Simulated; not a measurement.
# Eu8As6, PBE: a self-consistent calculation at fixed positions

Program: an electronic-structure code (development build), plane waves with its own PAW datasets. The cell is strained, with displaced atoms. It was generated, and needn't be a real material.

## Input

Lengths are in Å, energies in eV and positions fractional. Keys for the starting density, mixing and convergence are left out.

```yaml
crystal:
  lattice:
    - [-4.349201, 4.372218, 4.420342]
    - [4.364382, -4.455466, 4.518772]
    - [4.388577, 4.494842, -4.503591]
  atoms:
    - { symbol: Eu, position: [0.143376, 0.147452, 0.136553] }
    - { symbol: Eu, position: [0.838862, 0.48715, 0.992482] }
    - { symbol: Eu, position: [0.503112, 0.030701, 0.39012] }
    - { symbol: Eu, position: [0.998643, 0.876099, 0.521154] }
    - { symbol: Eu, position: [0.375555, 0.515373, 0.002338] }
    - { symbol: Eu, position: [0.644163, 0.631177, 0.648893] }
    - { symbol: Eu, position: [0.030424, 0.39323, 0.51048] }
    - { symbol: Eu, position: [0.517283, 0.016838, 0.870299] }
    - { symbol: As, position: [0.23305, 0.610004, 0.363551] }
    - { symbol: As, position: [0.393105, 0.258526, 0.598992] }
    - { symbol: As, position: [0.735908, 0.87505, 0.126541] }
    - { symbol: As, position: [0.096399, 0.737551, 0.88232] }
    - { symbol: As, position: [0.633538, 0.364902, 0.255197] }
    - { symbol: As, position: [0.878349, 0.144149, 0.750641] }
kpoints:
  mp_grid: { grid: [3, 3, 3], shift: [0.5, 0.0, 0.0] }
magnetization:
  spin_polarized: false
scf:
  occupations: { method: fermi_dirac }
  lower_state_search: "off"
hamiltonian:
  pseudopotentials: { kind: paw }
  xc: pbe
basis:
  ecutwfc: 420
```

## Result

- Free energy: -99232.8510 eV per cell, -7088.0608 eV per atom (its zero depends on the PAW datasets)
- Energy extrapolated to zero smearing: -99229.6656 eV per cell
- Valence electrons: 226
- k-points at the start of the run: 14
- Spin: not polarised

Electrons near each atom are the smooth valence density's integral over a sphere (radii in Å: Eu 1.40, As 1.40). The spheres may overlap, only waves up to 11 Å⁻¹ are summed, and the values aren't ionic charges.

| Atom | Electrons |
|---|---|
| Eu 1 | 14.82 |
| Eu 2 | 14.87 |
| Eu 3 | 14.92 |
| Eu 4 | 14.78 |
| Eu 5 | 14.80 |
| Eu 6 | 14.86 |
| Eu 7 | 14.86 |
| Eu 8 | 14.82 |
| As 9 | 14.20 |
| As 10 | 14.39 |
| As 11 | 14.19 |
| As 12 | 14.20 |
| As 13 | 14.21 |
| As 14 | 14.24 |

Long-wave Fourier components of the smooth valence density, as its integral over the cell times exp(-iG·r), in electrons:

| h k l | d, Å | Re | Im |
|---|---|---|---|
| 0 1 -1 | 6.354 | 2.44 | 4.42 |
| 0 1 0 | 6.265 | -5.69 | -6.54 |
| 0 0 1 | 6.257 | -0.98 | 2.48 |
| 1 0 -1 | 6.242 | 5.83 | 2.47 |
| 1 0 0 | 6.236 | -1.23 | 4.74 |
| 1 -1 0 | 6.201 | -1.80 | -3.60 |
| 1 1 -1 | 4.469 | 2.84 | -9.95 |
| 1 -1 1 | 4.433 | 1.84 | 3.42 |
| 1 -1 -1 | 4.376 | -0.98 | 2.87 |
| 1 1 -2 | 3.655 | 2.42 | -0.17 |
| 0 2 -1 | 3.653 | -3.26 | 4.87 |
| 0 1 -2 | 3.648 | -2.26 | 9.59 |
| 1 -2 1 | 3.630 | 0.87 | -14.3 |
| 1 1 0 | 3.618 | -5.66 | 17.1 |

This state isn't known to be the ground state.
